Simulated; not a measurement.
# N2Au2P2Se6, a composed functional: a self-consistent calculation at fixed positions

Program: an electronic-structure code (development build), plane waves with its own PAW datasets. The cell is disordered. It was generated, and needn't be a real material.

## Input

Lengths are in Å, energies in eV and positions fractional. Keys for the starting density, mixing and convergence are left out.

```yaml
crystal:
  lattice:
    - [6.577152, 0.702426, -1.085684]
    - [1.075537, 6.528708, -0.812344]
    - [0.564074, 0.509956, 6.925227]
  atoms:
    - { symbol: "N", position: [0.970411, 0.758391, 0.559582] }
    - { symbol: "N", position: [0.368122, 0.184592, 0.079503] }
    - { symbol: Au, position: [0.422025, 0.790572, 0.852468] }
    - { symbol: Au, position: [0.372582, 0.546847, 0.446269] }
    - { symbol: P, position: [0.531629, 0.096339, 0.588751] }
    - { symbol: P, position: [0.709927, 0.206941, 0.261909] }
    - { symbol: Se, position: [0.006071, 0.863545, 0.064645] }
    - { symbol: Se, position: [0.638549, 0.797962, 0.26674] }
    - { symbol: Se, position: [0.804681, 0.269842, 0.851601] }
    - { symbol: Se, position: [0.011806, 0.43238, 0.201467] }
    - { symbol: Se, position: [0.164047, 0.456118, 0.808419] }
    - { symbol: Se, position: [0.088849, 0.112481, 0.52378] }
kpoints:
  mp_grid: { grid: [3, 3, 3], shift: [0.0, 0.0, 0.0] }
magnetization:
  spin_polarized: false
scf:
  occupations: { method: tetrahedron }
  lower_state_search: "off"
hamiltonian:
  pseudopotentials: { kind: paw }
  xc: { exchange: r2scan, correlation: pbesol }
basis:
  ecutwfc: 500
```

## Result

- Free energy: -61532.7883 eV per cell, -5127.7324 eV per atom (its zero depends on the PAW datasets)
- Valence electrons: 154
- k-points at the start of the run: 14
- Spin: not polarised

Electrons near each atom are the smooth valence density's integral over a sphere (radii in Å: N 1.02, Au 1.40, P 1.39, Se 1.40). The spheres may overlap, only waves up to 11 Å⁻¹ are summed, and the values aren't ionic charges.

| Atom | Electrons |
|---|---|
| N 1 | 4.16 |
| N 2 | 4.18 |
| Au 3 | 17.50 |
| Au 4 | 17.53 |
| P 5 | 3.79 |
| P 6 | 3.81 |
| Se 7 | 14.60 |
| Se 8 | 14.60 |
| Se 9 | 14.61 |
| Se 10 | 14.60 |
| Se 11 | 14.55 |
| Se 12 | 14.58 |

Long-wave Fourier components of the smooth valence density, as its integral over the cell times exp(-iG·r), in electrons:

| h k l | d, Å | Re | Im |
|---|---|---|---|
| 0 0 1 | 6.947 | 5.98 | -1.02 |
| 1 0 0 | 6.419 | 14.0 | -15.1 |
| 0 1 0 | 6.398 | -9.65 | 6.85 |
| 1 1 0 | 5.336 | 3.83 | -7.78 |
| 1 0 -1 | 4.879 | -4.30 | 13.5 |
| 0 1 -1 | 4.745 | -7.16 | 4.62 |
| 0 1 1 | 4.668 | 14.4 | 4.93 |
| 1 0 1 | 4.566 | 22.5 | 7.38 |
| 1 1 -1 | 4.380 | -12.4 | -17.8 |
| 1 1 1 | 4.098 | -0.09 | 17.4 |
| 1 -1 0 | 4.007 | -5.07 | 38.1 |
| 1 -1 -1 | 3.519 | -20.1 | 10.1 |
| 0 0 2 | 3.473 | -3.87 | 16.6 |
| 1 -1 1 | 3.425 | -29.9 | -26.0 |

This state isn't known to be the ground state.
